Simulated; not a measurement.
# LaSi2Rh2, r2SCANh: a self-consistent calculation at fixed positions

Program: an electronic-structure code (development build), plane waves with its own PAW datasets. The cell is a known structure type with other elements put in, at an estimated volume. It was generated, and needn't be a real material.

## Input

Lengths are in Å, energies in eV and positions fractional. Keys for the starting density, mixing and convergence are left out.

```yaml
crystal:
  lattice:
    - [0.0, 4.06182, 0.0]
    - [4.06182, 0.0, 0.0]
    - [2.03091, 2.03091, -4.997922]
  atoms:
    - { symbol: La, position: [0.0, 0.0, 0.0] }
    - { symbol: Si, position: [0.375, 0.375, 0.25] }
    - { symbol: Si, position: [0.625, 0.625, 0.75] }
    - { symbol: Rh, position: [0.75, 0.25, 0.5] }
    - { symbol: Rh, position: [0.25, 0.75, 0.5] }
kpoints:
  mp_grid: { grid: [3, 3, 2], shift: [0, 0, 0] }
magnetization:
  spin_polarized: false
scf:
  occupations: { method: fermi_dirac }
hamiltonian:
  pseudopotentials: { kind: paw }
  xc: r2scanh
basis:
  ecutwfc: 500
```

## Result

The hybrid ran on the mesh above. Its free energy and density were then corrected to a 5×5×4 mesh, by adding the change that an r2SCAN run showed between the two meshes.

- Free energy: -20377.7081 eV per cell, -4075.5416 eV per atom (its zero depends on the PAW datasets)
- Valence electrons: 53
- k-points at the start of the run: 8
- Spin: not polarised

Electrons near each atom are the smooth valence density's integral over a sphere (radii in Å: La 1.40, Si 1.40, Rh 1.40). The spheres may overlap, only waves up to 11 Å⁻¹ are summed, and the values aren't ionic charges.

| Atom | Electrons |
|---|---|
| La 1 | 8.28 |
| Si 2 | 3.94 |
| Si 3 | 3.94 |
| Rh 4 | 16.67 |
| Rh 5 | 16.67 |

Long-wave Fourier components of the smooth valence density, as its integral over the cell times exp(-iG·r), in electrons:

| h k l | d, Å | Re | Im |
|---|---|---|---|
| 0 0 1 | 4.998 | -21.2 | 0.00 |
| 0 1 0 | 3.763 | 3.03 | 0.00 |
| 0 1 1 | 3.763 | 3.03 | 0.00 |
| 1 0 0 | 3.763 | 3.03 | 0.00 |
| 1 0 1 | 3.763 | 3.03 | 0.00 |
| 1 1 1 | 2.872 | -15.2 | 0.00 |
| 1 -1 0 | 2.872 | -15.2 | 0.00 |
| 0 1 2 | 2.576 | 3.82 | 0.00 |
| 0 1 -1 | 2.576 | 3.82 | 0.00 |
| 1 0 2 | 2.576 | 3.82 | 0.00 |
| 1 0 -1 | 2.576 | 3.82 | 0.00 |
| 0 0 2 | 2.499 | 19.4 | 0.00 |
| 1 1 0 | 2.490 | 20.5 | 0.00 |
| 1 1 2 | 2.490 | 20.5 | 0.00 |

This state isn't known to be the ground state.
